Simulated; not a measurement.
# Br4Ag4, a composed functional: a self-consistent calculation at fixed positions

Program: an electronic-structure code (development build), plane waves with its own PAW datasets. The cell is strained, with displaced atoms. It was generated, and needn't be a real material.

## Input

Lengths are in Å, energies in eV and positions fractional. Keys for the starting density, mixing and convergence are left out.

```yaml
crystal:
  lattice:
    - [-2.927517, -0.030136, 2.933478]
    - [2.878087, -5.888383, 2.94432]
    - [2.900345, 5.850369, 2.846034]
  atoms:
    - { symbol: Br, position: [0.954654, 0.25575, 0.776357] }
    - { symbol: Br, position: [0.042796, 0.715101, 0.199433] }
    - { symbol: Br, position: [0.493958, 0.235112, 0.201188] }
    - { symbol: Br, position: [0.493139, 0.711718, 0.736669] }
    - { symbol: Ag, position: [0.96855, 0.036539, 0.94122] }
    - { symbol: Ag, position: [0.00549, 0.510996, 0.492646] }
    - { symbol: Ag, position: [0.476992, 0.010827, 0.530353] }
    - { symbol: Ag, position: [0.57461, 0.50695, 0.999978] }
kpoints:
  mp_grid: { grid: [4, 3, 3], shift: [0.5, 0.0, 0.0] }
magnetization:
  spin_polarized: false
scf:
  occupations: { method: fermi_dirac }
  lower_state_search: "off"
hamiltonian:
  pseudopotentials: { kind: paw }
  xc:
    exchange: { pbe: { weight: 1.0, kappa: 0.93, mu: 0.1992 } }
    correlation: { pbe: { weight: 1.0, beta: 0.0714 } }
basis:
  ecutwfc: 420
```

## Result

- Free energy: -41389.7661 eV per cell, -5173.7208 eV per atom (its zero depends on the PAW datasets)
- Energy extrapolated to zero smearing: -41389.7657 eV per cell
- Valence electrons: 104
- k-points at the start of the run: 18
- Spin: not polarised

Electrons near each atom are the smooth valence density's integral over a sphere (radii in Å: Br 1.40, Ag 1.40). The spheres may overlap, only waves up to 11 Å⁻¹ are summed, and the values aren't ionic charges.

| Atom | Electrons |
|---|---|
| Br 1 | 6.33 |
| Br 2 | 6.09 |
| Br 3 | 6.07 |
| Br 4 | 6.08 |
| Ag 5 | 18.09 |
| Ag 6 | 17.84 |
| Ag 7 | 17.78 |
| Ag 8 | 18.06 |

Long-wave Fourier components of the smooth valence density, as its integral over the cell times exp(-iG·r), in electrons:

| h k l | d, Å | Re | Im |
|---|---|---|---|
| 0 1 0 | 6.740 | -2.81 | -3.43 |
| 0 0 1 | 6.682 | 3.27 | 9.11 |
| 0 1 -1 | 5.869 | -2.99 | -13.3 |
| 1 0 0 | 4.144 | 1.12 | 6.80 |
| 0 1 1 | 4.090 | 0.22 | 4.52 |
| 1 1 0 | 3.546 | -0.05 | -6.67 |
| 0 2 -1 | 3.542 | -6.12 | -10.1 |
| 1 0 -1 | 3.532 | 3.34 | 9.58 |
| 0 1 -2 | 3.517 | -7.06 | -4.68 |
| 1 -1 0 | 3.515 | -4.55 | -3.27 |
| 1 0 1 | 3.511 | -1.77 | 12.8 |
| 1 1 -1 | 3.409 | 38.0 | -10.8 |
| 0 2 0 | 3.370 | 39.8 | -14.5 |
| 1 -1 1 | 3.362 | 35.6 | 5.11 |

This state isn't known to be the ground state.
